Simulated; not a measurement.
# KAg2HS4, r2SCAN: a self-consistent calculation at fixed positions

Program: an electronic-structure code (development build), plane waves with its own PAW datasets. The cell is a known structure type with other elements put in, then strained and with its atoms displaced. It was generated, and needn't be a real material.

## Input

Lengths are in Å, energies in eV and positions fractional. Keys for the starting density, mixing and convergence are left out.

```yaml
crystal:
  lattice:
    - [-3.387428, 3.392941, 3.992045]
    - [3.340135, -3.474311, 4.019772]
    - [3.426187, 3.51307, -4.058252]
  atoms:
    - { symbol: K, position: [0.489993, 0.478624, 0.991499] }
    - { symbol: Ag, position: [0.75568, 0.253879, 0.509221] }
    - { symbol: Ag, position: [0.249126, 0.75544, 0.50435] }
    - { symbol: H, position: [0.002906, 0.01844, 0.014647] }
    - { symbol: S, position: [0.323336, 0.316504, 0.35266] }
    - { symbol: S, position: [0.676279, 0.05497, 0.0104] }
    - { symbol: S, position: [0.976883, 0.969297, 0.652948] }
    - { symbol: S, position: [0.034942, 0.6822, 0.006092] }
kpoints:
  mp_grid: { grid: [4, 4, 4], shift: [0.0, 0.0, 0.5] }
magnetization:
  spin_polarized: false
scf:
  occupations: { method: fermi_dirac }
  lower_state_search: "off"
hamiltonian:
  pseudopotentials: { kind: paw }
  xc: r2scan
basis:
  ecutwfc: 500
```

## Result

- Free energy: -20387.8526 eV per cell, -2548.4816 eV per atom (its zero depends on the PAW datasets)
- Energy extrapolated to zero smearing: -20387.7230 eV per cell
- Valence electrons: 72
- k-points at the start of the run: 32
- Spin: not polarised

Electrons near each atom are the smooth valence density's integral over a sphere (radii in Å: K 1.40, Ag 1.40, H 0.66, S 1.32). The spheres may overlap, only waves up to 11 Å⁻¹ are summed, and the values aren't ionic charges.

| Atom | Electrons |
|---|---|
| K 1 | 7.84 |
| Ag 2 | 17.85 |
| Ag 3 | 17.85 |
| H 4 | 0.44 |
| S 5 | 5.04 |
| S 6 | 5.04 |
| S 7 | 5.05 |
| S 8 | 5.02 |

Long-wave Fourier components of the smooth valence density, as its integral over the cell times exp(-iG·r), in electrons:

| h k l | d, Å | Re | Im |
|---|---|---|---|
| 0 1 -1 | 5.282 | -2.01 | -0.94 |
| 1 0 -1 | 5.198 | -1.88 | -0.14 |
| 1 0 0 | 5.180 | -0.72 | -0.80 |
| 0 1 0 | 5.140 | -1.06 | -1.72 |
| 0 0 1 | 4.860 | -20.5 | 1.29 |
| 1 -1 0 | 4.806 | -21.2 | -1.74 |
| 1 1 -1 | 4.005 | -26.4 | 1.00 |
| 1 -1 1 | 3.452 | 25.8 | -0.75 |
| 1 -1 -1 | 3.383 | 25.4 | 0.51 |
| 1 1 -2 | 3.125 | 30.9 | 10.1 |
| 0 2 -1 | 3.085 | 30.6 | -8.28 |
| 2 0 -1 | 3.068 | 30.6 | -7.63 |
| 1 1 0 | 3.058 | 30.9 | 7.93 |
| 0 1 -2 | 2.905 | -5.37 | 5.14 |

This state isn't known to be the ground state.
